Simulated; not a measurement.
# Ir2Nb2, PBEsol with spin-orbit coupling: a self-consistent calculation at fixed positions

Program: an electronic-structure code (development build), plane waves with its own PAW datasets. The cell is a known structure type with other elements put in, at an estimated volume. It was generated, and needn't be a real material.

## Input

Lengths are in Å, energies in eV and positions fractional. Keys for the starting density, mixing and convergence are left out.

```yaml
crystal:
  lattice:
    - [4.42631306, 0.0, 0.0]
    - [0.0, 2.74407583, 0.0]
    - [0.0, 0.0, 4.78324188]
  atoms:
    - { symbol: Ir, position: [0.25, 0.5, 0.667], spin: 1, spin_axis: [0.0, 0.0, 1.0] }
    - { symbol: Ir, position: [0.75, 0.5, 0.333], spin: 1, spin_axis: [0.0, 0.0, 1.0] }
    - { symbol: Nb, position: [0.25, 0.0, 0.167], spin: 1, spin_axis: [0.0, 0.0, 1.0] }
    - { symbol: Nb, position: [0.75, 0.0, 0.833], spin: 1, spin_axis: [0.0, 0.0, 1.0] }
kpoints:
  mp_grid: { grid: [4, 7, 4], shift: [0.5, 0.5, 0.0] }
magnetization:
  noncollinear: true
  spin_orbit: true
scf:
  occupations: { method: methfessel_paxton, width: 0.1599 }
hamiltonian:
  pseudopotentials: { kind: paw_fr }
  xc: pbesol
basis:
  ecutwfc: 420
```

## Result

- Free energy: -32655.0109 eV per cell, -8163.7527 eV per atom (its zero depends on the PAW datasets)
- Energy extrapolated to zero smearing: -32655.0105 eV per cell
- Valence electrons: 60
- k-points at the start of the run: 24
- Spin: spinor wavefunctions, with every site's spin moment under 0.01 μB

Electrons near each atom are the smooth valence density's integral over a sphere (radii in Å: Ir 1.40, Nb 1.40). The spheres may overlap, only waves up to 11 Å⁻¹ are summed, and the values aren't ionic charges.

| Atom | Electrons |
|---|---|
| Ir 1 | 16.38 |
| Ir 2 | 16.38 |
| Nb 3 | 11.84 |
| Nb 4 | 11.84 |

Long-wave Fourier components of the smooth valence density, as its integral over the cell times exp(-iG·r), in electrons:

| h k l | d, Å | Re | Im |
|---|---|---|---|
| 0 0 1 | 4.783 | -3.71 | 0.00 |
| 1 0 1 | 3.249 | 5.71 | 0.00 |
| 1 0 -1 | 3.249 | -5.71 | 0.00 |
| 0 1 0 | 2.744 | -5.90 | 0.00 |
| 0 0 2 | 2.392 | -12.8 | 0.00 |
| 0 1 1 | 2.380 | 12.4 | 0.00 |
| 0 1 -1 | 2.380 | 12.4 | 0.00 |
| 2 0 0 | 2.213 | -22.3 | 0.00 |
| 1 0 2 | 2.104 | -17.6 | 0.00 |
| 1 0 -2 | 2.104 | 17.6 | 0.00 |
| 1 1 1 | 2.096 | -17.6 | 0.00 |
| 1 1 -1 | 2.096 | 17.6 | 0.00 |
| 1 -1 1 | 2.096 | -17.6 | 0.00 |
| 1 -1 -1 | 2.096 | 17.6 | 0.00 |

This state isn't known to be the ground state.
